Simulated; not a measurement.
# BeGe, a composed functional: a self-consistent calculation at fixed positions

Program: an electronic-structure code (development build), plane waves with its own PAW datasets. The cell is a known structure type with other elements put in, then strained and with its atoms displaced. It was generated, and needn't be a real material.

## Input

Lengths are in Å, energies in eV and positions fractional. Keys for the starting density, mixing and convergence are left out.

```yaml
crystal:
  lattice:
    - [-0.000218, 2.423914, 2.466569]
    - [2.442154, 0.004036, 2.462316]
    - [2.458274, 2.435781, -0.012085]
  atoms:
    - { symbol: Be, position: [0.972962, 0.940477, 0.060158] }
    - { symbol: Ge, position: [0.489376, 0.467026, 0.472513] }
kpoints:
  mp_grid: { grid: [6, 6, 6], shift: [0.0, 0.5, 0.0] }
magnetization:
  spin_polarized: false
scf:
  occupations: { method: fermi_dirac }
  lower_state_search: "off"
hamiltonian:
  pseudopotentials: { kind: paw }
  xc: { exchange: pbe, correlation: none }
basis:
  ecutwfc: 420
```

## Result

- Free energy: -4340.3695 eV per cell, -2170.1847 eV per atom (its zero depends on the PAW datasets)
- Energy extrapolated to zero smearing: -4340.3572 eV per cell
- Valence electrons: 16
- k-points at the start of the run: 108
- Spin: not polarised

Electrons near each atom are the smooth valence density's integral over a sphere (radii in Å: Be 1.31, Ge 1.40). The spheres may overlap, only waves up to 11 Å⁻¹ are summed, and the values aren't ionic charges.

| Atom | Electrons |
|---|---|
| Be 1 | 1.92 |
| Ge 2 | 12.92 |

Long-wave Fourier components of the smooth valence density, as its integral over the cell times exp(-iG·r), in electrons:

| h k l | d, Å | Re | Im |
|---|---|---|---|
| 0 0 1 | 2.844 | -8.80 | -1.85 |
| 1 0 0 | 2.825 | -8.86 | -0.53 |
| 1 1 1 | 2.825 | -7.95 | -3.99 |
| 0 1 0 | 2.819 | -8.67 | -1.73 |
| 1 1 0 | 2.470 | 8.43 | 2.46 |
| 0 1 1 | 2.450 | 8.12 | 3.12 |
| 1 0 1 | 2.428 | 8.39 | 1.92 |
| 1 0 -1 | 1.746 | 6.40 | -0.70 |
| 0 1 -1 | 1.734 | 6.39 | 0.20 |
| 1 2 1 | 1.734 | 5.07 | 3.89 |
| 1 1 2 | 1.730 | 5.18 | 3.73 |
| 2 1 1 | 1.729 | 5.54 | 3.13 |
| 1 -1 0 | 1.719 | 6.26 | -0.88 |
| 1 1 -1 | 1.491 | -5.61 | -0.58 |

This state isn't known to be the ground state.
